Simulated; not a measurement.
# GeRh3, a composed functional: a self-consistent calculation at fixed positions

Program: an electronic-structure code (development build), plane waves with its own PAW datasets. The cell is a known structure type with other elements put in, then strained and with its atoms displaced. It was generated, and needn't be a real material.

## Input

Lengths are in Å, energies in eV and positions fractional. Keys for the starting density, mixing and convergence are left out.

```yaml
crystal:
  lattice:
    - [3.75914, 0.072978, -0.03249]
    - [0.072978, 3.859281, -0.123491]
    - [-0.03249, -0.123491, 3.823576]
  atoms:
    - { symbol: Ge, position: [0.005036, 0.926861, 0.99354] }
    - { symbol: Rh, position: [0.0104, 0.479912, 0.495611] }
    - { symbol: Rh, position: [0.512412, 0.043707, 0.451523] }
    - { symbol: Rh, position: [0.543789, 0.544225, 0.993302] }
kpoints:
  mp_grid: { grid: [3, 3, 3], shift: [0, 0, 0] }
magnetization:
  spin_polarized: false
scf:
  occupations: { method: fermi_dirac }
hamiltonian:
  pseudopotentials: { kind: paw }
  xc:
    exchange: pbe
    correlation: pbe
    exx: { coeff: 0.409, omega: 0.137 }
basis:
  ecutwfc: 420
```

## Result

The hybrid ran on the mesh above. Its free energy and density were then corrected to a 5×5×5 mesh, by adding the change that a PBE run showed between the two meshes.

- Free energy: -23515.3911 eV per cell, -5878.8478 eV per atom (its zero depends on the PAW datasets)
- Valence electrons: 65
- k-points at the start of the run: 14
- Spin: not polarised

Electrons near each atom are the smooth valence density's integral over a sphere (radii in Å: Ge 1.40, Rh 1.40). The spheres may overlap, only waves up to 11 Å⁻¹ are summed, and the values aren't ionic charges.

| Atom | Electrons |
|---|---|
| Ge 1 | 13.33 |
| Rh 2 | 16.58 |
| Rh 3 | 16.56 |
| Rh 4 | 16.66 |

Long-wave Fourier components of the smooth valence density, as its integral over the cell times exp(-iG·r), in electrons:

| h k l | d, Å | Re | Im |
|---|---|---|---|
| 0 1 0 | 3.851 | -2.89 | 3.31 |
| 0 0 1 | 3.817 | -1.25 | -3.19 |
| 1 0 0 | 3.757 | -1.32 | 3.25 |
| 0 1 -1 | 2.802 | 0.45 | 13.6 |
| 1 1 0 | 2.741 | -2.50 | 1.39 |
| 1 0 -1 | 2.698 | -0.97 | -0.34 |
| 1 0 1 | 2.657 | -0.67 | 4.85 |
| 1 -1 0 | 2.640 | -1.36 | -4.23 |
| 0 1 1 | 2.629 | -1.56 | 7.66 |
| 1 1 -1 | 2.289 | 28.5 | -6.14 |
| 1 -1 1 | 2.206 | 29.0 | -0.63 |
| 1 1 1 | 2.169 | 28.3 | 0.12 |
| 1 -1 -1 | 2.139 | 28.4 | -6.54 |
| 0 2 0 | 1.926 | 20.9 | 0.57 |

This state isn't known to be the ground state.
